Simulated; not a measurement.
# Yb3Sr3Sb3, r2SCAN +U: a self-consistent calculation at fixed positions

Program: an electronic-structure code (development build), plane waves with its own PAW datasets. The cell is a known structure type with other elements put in, then strained and with its atoms displaced. It was generated, and needn't be a real material.

## Input

Lengths are in Å, energies in eV and positions fractional. Keys for the starting density, mixing and convergence are left out.

```yaml
crystal:
  lattice:
    - [2.618355, 4.544626, -0.00508]
    - [-2.628163, 4.550289, 0.046497]
    - [-0.114534, 0.0531, 11.673034]
  atoms:
    - { symbol: Yb, position: [0.957785, 0.009013, 0.338224], spin: 1.0 }
    - { symbol: Yb, position: [0.973886, 0.97695, 0.672796], spin: -1.0 }
    - { symbol: Yb, position: [0.965766, 0.049826, 0.998034], spin: 1.0 }
    - { symbol: Sr, position: [0.361743, 0.33145, 0.205719], spin: 0.0 }
    - { symbol: Sr, position: [0.25316, 0.406783, 0.825339], spin: 0.0 }
    - { symbol: Sr, position: [0.660328, 0.652521, 0.52518], spin: 0.0 }
    - { symbol: Sb, position: [0.567225, 0.682334, 0.165477], spin: 0.0 }
    - { symbol: Sb, position: [0.665621, 0.70568, 0.856707], spin: 0.0 }
    - { symbol: Sb, position: [0.295208, 0.295751, 0.462565], spin: 0.0 }
kpoints:
  mp_grid: { grid: [4, 4, 2], shift: [0.0, 0.5, 0.5] }
magnetization:
  spin_polarized: true
scf:
  occupations: { method: cold, width: 0.0197 }
hamiltonian:
  pseudopotentials: { kind: paw }
  xc: r2scan
  hubbard:
    projectors: all-electron-ortho-atomic
    sites: [{ species: Yb, l: f, u_eff: 3.29 }]
basis:
  ecutwfc: 500
```

## Result

- Free energy: -71582.7857 eV per cell, -7953.6429 eV per atom (its zero depends on the PAW datasets)
- Energy extrapolated to zero smearing: -71582.7857 eV per cell
- Valence electrons: 147
- k-points at the start of the run: 16
- Spin: collinear
- Total spin moment of the cell: about 0.7 μB

Electrons near each atom are the smooth valence density's integral over a sphere (radii in Å: Yb 1.40, Sr 1.40, Sb 1.40). The spheres may overlap, only waves up to 11 Å⁻¹ are summed, and the values aren't ionic charges. The spin moments are the program's own, from other spheres that don't overlap.

| Atom | Electrons | Spin moment, μB |
|---|---|---|
| Yb 1 | 22.09 | 0.00 |
| Yb 2 | 22.10 | 0.03 |
| Yb 3 | 22.04 | 0.07 |
| Sr 4 | 8.31 | 0.02 |
| Sr 5 | 8.24 | 0.05 |
| Sr 6 | 8.15 | 0.01 |
| Sb 7 | 13.29 | 0.00 |
| Sb 8 | 13.26 | 0.00 |
| Sb 9 | 13.30 | 0.00 |

Long-wave Fourier components of the smooth valence density, as its integral over the cell times exp(-iG·r), in electrons:

| h k l | d, Å | Re | Im |
|---|---|---|---|
| 0 0 1 | 11.671 | 0.04 | -2.63 |
| 0 0 2 | 5.835 | -1.72 | 8.94 |
| 0 1 0 | 4.548 | 34.1 | 2.25 |
| 1 1 0 | 4.547 | 31.6 | 0.14 |
| 1 0 0 | 4.540 | 30.1 | 10.1 |
| 0 1 1 | 4.269 | -10.2 | 8.34 |
| 1 1 1 | 4.250 | 3.56 | -18.4 |
| 1 0 -1 | 4.249 | 1.25 | -0.50 |
| 1 1 -1 | 4.224 | 7.18 | -8.79 |
| 1 0 1 | 4.213 | -7.94 | 19.1 |
| 0 1 -1 | 4.207 | 7.01 | 6.78 |
| 0 0 3 | 3.890 | 11.4 | 0.03 |
| 0 1 2 | 3.625 | 8.84 | -11.9 |
| 1 0 -2 | 3.605 | 1.98 | -7.42 |

This state isn't known to be the ground state.
